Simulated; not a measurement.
# Ni4CZn, revPBE: a self-consistent calculation at fixed positions

Program: an electronic-structure code (development build), plane waves with its own PAW datasets. The cell is a known structure type with other elements put in, at an estimated volume. It was generated, and needn't be a real material.

## Input

Lengths are in Å, energies in eV and positions fractional. Keys for the starting density, mixing and convergence are left out.

```yaml
crystal:
  lattice:
    - [0.0, 3.225777, 3.225777]
    - [3.225777, 0.0, 3.225777]
    - [3.225777, 3.225777, 0.0]
  atoms:
    - { symbol: Ni, position: [0.625, 0.625, 0.625] }
    - { symbol: Ni, position: [0.125, 0.625, 0.625] }
    - { symbol: Ni, position: [0.625, 0.625, 0.125] }
    - { symbol: Ni, position: [0.625, 0.125, 0.625] }
    - { symbol: C, position: [0.0, 0.0, 0.0] }
    - { symbol: Zn, position: [0.25, 0.25, 0.25] }
kpoints:
  mp_grid: { grid: [5, 5, 5], shift: [0.0, 0.0, 0.0] }
magnetization:
  spin_polarized: false
scf:
  occupations: { method: fermi_dirac }
  lower_state_search: "off"
hamiltonian:
  pseudopotentials: { kind: paw }
  xc: revpbe
basis:
  ecutwfc: 420
```

## Result

- Free energy: -26942.0639 eV per cell, -4490.3440 eV per atom (its zero depends on the PAW datasets)
- Energy extrapolated to zero smearing: -26941.9551 eV per cell
- Valence electrons: 88
- k-points at the start of the run: 10
- Spin: not polarised

Electrons near each atom are the smooth valence density's integral over a sphere (radii in Å: Ni 1.38, C 1.06, Zn 1.40). The spheres may overlap, only waves up to 11 Å⁻¹ are summed, and the values aren't ionic charges.

| Atom | Electrons |
|---|---|
| Ni 1 | 18.05 |
| Ni 2 | 18.05 |
| Ni 3 | 18.05 |
| Ni 4 | 18.05 |
| C 5 | 3.07 |
| Zn 6 | 11.36 |

Long-wave Fourier components of the smooth valence density, as its integral over the cell times exp(-iG·r), in electrons:

| h k l | d, Å | Re | Im |
|---|---|---|---|
| 0 1 0 | 3.725 | -18.3 | 11.7 |
| 1 0 0 | 3.725 | -18.3 | 11.7 |
| 0 0 1 | 3.725 | -18.3 | 11.7 |
| 1 1 1 | 3.725 | -18.3 | -11.7 |
| 0 1 1 | 3.226 | -6.33 | 0.00 |
| 1 0 1 | 3.226 | -6.33 | 0.00 |
| 1 1 0 | 3.226 | -6.33 | 0.00 |
| 1 -1 0 | 2.281 | 8.50 | 0.00 |
| 0 1 -1 | 2.281 | 8.50 | 0.00 |
| 1 0 -1 | 2.281 | 8.50 | 0.00 |
| 1 2 1 | 2.281 | 8.50 | 0.00 |
| 2 1 1 | 2.281 | 8.50 | 0.00 |
| 1 1 2 | 2.281 | 8.50 | 0.00 |
| 0 2 1 | 1.945 | 15.4 | 20.7 |

This state isn't known to be the ground state.
